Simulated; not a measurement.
# Ge3Mn3Tm3, PBE: a self-consistent calculation at fixed positions

Program: an electronic-structure code (development build), plane waves with its own PAW datasets. The cell matches entry 1533948 of the Crystallography Open Database, at 1.026 times its volume per atom.

## Input

Lengths are in Å, energies in eV and positions fractional. Keys for the starting density, mixing and convergence are left out.

```yaml
crystal:
  lattice:
    - [6.97624336, 0.0, 0.0]
    - [-3.48812168, 6.0416002, 0.0]
    - [0.0, 0.0, 4.16275406]
  atoms:
    - { symbol: Ge, position: [0.3333, 0.6667, 0.0] }
    - { symbol: Ge, position: [0.6667, 0.3333, 0.0] }
    - { symbol: Mn, position: [0.2328, 0.0, 0.0] }
    - { symbol: Mn, position: [0.7672, 0.7672, 0.0] }
    - { symbol: Mn, position: [0.0, 0.2328, 0.0] }
    - { symbol: Ge, position: [0.0, 0.0, 0.5] }
    - { symbol: Tm, position: [0.5817, 0.0, 0.5] }
    - { symbol: Tm, position: [0.4183, 0.4183, 0.5] }
    - { symbol: Tm, position: [0.0, 0.5817, 0.5] }
kpoints:
  mp_grid: { grid: [3, 3, 4], shift: [0.0, 0.0, 0.0] }
magnetization:
  spin_polarized: true
scf:
  occupations: { method: fermi_dirac }
hamiltonian:
  pseudopotentials: { kind: paw }
  xc: pbe
basis:
  ecutwfc: 420
```

## Result

- Free energy: -63320.2036 eV per cell, -7035.5782 eV per atom (its zero depends on the PAW datasets)
- Energy extrapolated to zero smearing: -63319.8254 eV per cell
- Valence electrons: 156
- k-points at the start of the run: 19 (the crystal's symmetry wasn't imposed)
- Spin: collinear
- Total spin moment of the cell: about 4.8 μB

Electrons near each atom are the smooth valence density's integral over a sphere (radii in Å: Ge 1.40, Mn 1.40, Tm 1.40). The spheres may overlap, only waves up to 11 Å⁻¹ are summed, and the values aren't ionic charges. The spin moments are the program's own, from other spheres that don't overlap.

| Atom | Electrons | Spin moment, μB |
|---|---|---|
| Ge 1 | 13.10 | -0.02 |
| Ge 2 | 13.10 | -0.02 |
| Mn 3 | 14.27 | 3.35 |
| Mn 4 | 14.27 | 3.35 |
| Mn 5 | 14.26 | -3.40 |
| Ge 6 | 13.16 | -0.02 |
| Tm 7 | 20.89 | -1.41 |
| Tm 8 | 20.89 | 1.42 |
| Tm 9 | 20.89 | 1.41 |

Long-wave Fourier components of the smooth valence density, as its integral over the cell times exp(-iG·r), in electrons:

| h k l | d, Å | Re | Im |
|---|---|---|---|
| 1 0 0 | 6.042 | 1.20 | 0.00 |
| 1 -1 0 | 6.042 | 1.18 | -0.02 |
| 0 1 0 | 6.042 | 1.20 | 0.03 |
| 0 0 1 | 4.163 | -7.19 | 0.00 |
| 2 -1 0 | 3.488 | 2.22 | -11.4 |
| 1 1 0 | 3.488 | 2.23 | 11.4 |
| 1 -2 0 | 3.488 | 2.21 | 11.3 |
| 1 0 1 | 3.428 | 5.29 | 0.00 |
| 1 0 -1 | 3.428 | 5.28 | 0.00 |
| 1 -1 1 | 3.428 | 5.24 | -0.02 |
| 1 -1 -1 | 3.428 | 5.24 | -0.03 |
| 0 1 1 | 3.428 | 5.25 | 0.03 |
| 0 1 -1 | 3.428 | 5.25 | 0.03 |
| 2 0 0 | 3.021 | 22.2 | 0.00 |

A later search on this cell and these settings reached a state 1.2 meV per atom lower, so the state above isn't the ground state. An open f shell has many self-consistent states, and a run often ends in a higher one.
